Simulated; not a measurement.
# Cr2Si4Yb4, PBE: a self-consistent calculation at fixed positions

Program: an electronic-structure code (development build), plane waves with its own PAW datasets. The cell is a known structure type with other elements put in, then strained and with its atoms displaced. It was generated, and needn't be a real material.

## Input

Lengths are in Å, energies in eV and positions fractional. Keys for the starting density, mixing and convergence are left out.

```yaml
crystal:
  lattice:
    - [7.037838, 0.040167, 0.10649]
    - [0.040167, 6.736328, -0.045608]
    - [0.066523, -0.028491, 4.334343]
  atoms:
    - { symbol: Cr, position: [0.988026, 0.021845, 0.001298] }
    - { symbol: Cr, position: [0.54641, 0.508363, 0.981954] }
    - { symbol: Si, position: [0.374915, 0.868795, 0.053894] }
    - { symbol: Si, position: [0.122041, 0.377313, 0.985055] }
    - { symbol: Si, position: [0.623601, 0.103116, 0.989086] }
    - { symbol: Si, position: [0.886405, 0.620666, 0.044863] }
    - { symbol: Yb, position: [0.155734, 0.666264, 0.447058] }
    - { symbol: Yb, position: [0.322865, 0.166663, 0.516117] }
    - { symbol: Yb, position: [0.811646, 0.335493, 0.517132] }
    - { symbol: Yb, position: [0.66449, 0.837494, 0.501039] }
kpoints:
  mp_grid: { grid: [3, 3, 4], shift: [0.0, 0.5, 0.5] }
magnetization:
  spin_polarized: false
scf:
  occupations: { method: fermi_dirac }
  lower_state_search: "off"
hamiltonian:
  pseudopotentials: { kind: paw }
  xc: pbe
basis:
  ecutwfc: 420
```

## Result

- Free energy: -64479.3059 eV per cell, -6447.9306 eV per atom (its zero depends on the PAW datasets)
- Energy extrapolated to zero smearing: -64478.8997 eV per cell
- Valence electrons: 140
- k-points at the start of the run: 18
- Spin: not polarised

Electrons near each atom are the smooth valence density's integral over a sphere (radii in Å: Cr 1.40, Si 1.40, Yb 1.40). The spheres may overlap, only waves up to 11 Å⁻¹ are summed, and the values aren't ionic charges.

| Atom | Electrons |
|---|---|
| Cr 1 | 13.02 |
| Cr 2 | 13.04 |
| Si 3 | 3.45 |
| Si 4 | 3.47 |
| Si 5 | 3.48 |
| Si 6 | 3.57 |
| Yb 7 | 22.16 |
| Yb 8 | 22.08 |
| Yb 9 | 22.11 |
| Yb 10 | 22.13 |

Long-wave Fourier components of the smooth valence density, as its integral over the cell times exp(-iG·r), in electrons:

| h k l | d, Å | Re | Im |
|---|---|---|---|
| 1 0 0 | 7.035 | 0.30 | 5.84 |
| 0 1 0 | 6.736 | 0.19 | -0.86 |
| 1 1 0 | 4.894 | -1.83 | -3.72 |
| 1 -1 0 | 4.836 | -1.88 | -3.13 |
| 0 0 1 | 4.332 | -45.4 | -2.05 |
| 1 0 1 | 3.740 | -4.18 | -2.78 |
| 0 1 -1 | 3.667 | -9.97 | -1.62 |
| 1 0 -1 | 3.640 | 7.10 | 6.51 |
| 0 1 1 | 3.622 | 8.58 | 1.67 |
| 2 0 0 | 3.518 | -19.8 | -9.80 |
| 0 2 0 | 3.368 | -13.6 | -3.14 |
| 1 -1 1 | 3.278 | 33.0 | 8.94 |
| 1 1 1 | 3.263 | 39.6 | -5.85 |
| 1 1 -1 | 3.226 | 26.5 | -1.86 |

This state isn't known to be the ground state.
